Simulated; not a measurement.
# In2, a composed functional: a self-consistent calculation at fixed positions

Program: an electronic-structure code (development build), plane waves with its own PAW datasets. The system is an isolated atom, molecule or cluster in a periodic box.

## Input

Lengths are in Å, energies in eV and positions fractional. Keys for the starting density, mixing and convergence are left out.

```yaml
crystal:
  lattice:
    - [10.637658, 0.0, 0.0]
    - [0.0, 12.618796, 0.0]
    - [0.0, 0.0, 13.586448]
  atoms:
    - { symbol: In, position: [0.837308, 0.826389, 0.068396] }
    - { symbol: In, position: [0.990299, 0.737136, 0.899617] }
kpoints:
  mp_grid: { grid: [1, 1, 1], shift: [0.0, 0.0, 0.0] }
magnetization:
  spin_polarized: false
scf:
  occupations: { method: fermi_dirac }
  lower_state_search: "off"
hamiltonian:
  pseudopotentials: { kind: paw }
  xc: { exchange: r2scan, correlation: pbe }
basis:
  ecutwfc: 500
```

## Result

- Free energy: -11218.5507 eV per cell, -5609.2754 eV per atom (its zero depends on the PAW datasets)
- Energy extrapolated to zero smearing: -11218.4286 eV per cell
- Valence electrons: 26
- k-points at the start of the run: 1
- Spin: not polarised

Electrons near each atom are the smooth valence density's integral over a sphere (radii in Å: In 1.40). The spheres may overlap, only waves up to 11 Å⁻¹ are summed, and the values aren't ionic charges.

| Atom | Electrons |
|---|---|
| In 1 | 11.28 |
| In 2 | 11.28 |

Long-wave Fourier components of the smooth valence density, as its integral over the cell times exp(-iG·r), in electrons:

| h k l | d, Å | Re | Im |
|---|---|---|---|
| 0 0 1 | 13.586 | 21.4 | 2.16 |
| 0 1 0 | 12.619 | 4.76 | 23.5 |
| 1 0 0 | 10.638 | 18.6 | 11.2 |
| 0 1 1 | 9.246 | 1.63 | 16.4 |
| 0 1 -1 | 9.246 | 6.95 | 22.5 |
| 1 0 1 | 8.376 | 19.2 | 14.3 |
| 1 0 -1 | 8.376 | 11.2 | 5.28 |
| 1 1 0 | 8.133 | -7.83 | 22.0 |
| 1 -1 0 | 8.133 | 11.5 | -12.5 |
| 1 1 1 | 6.978 | -9.36 | 19.8 |
| 1 1 -1 | 6.978 | -4.07 | 16.5 |
| 1 -1 1 | 6.978 | 16.8 | -15.0 |
| 1 -1 -1 | 6.978 | 3.60 | -4.83 |
| 0 0 2 | 6.793 | 10.7 | 2.18 |

This state isn't known to be the ground state.
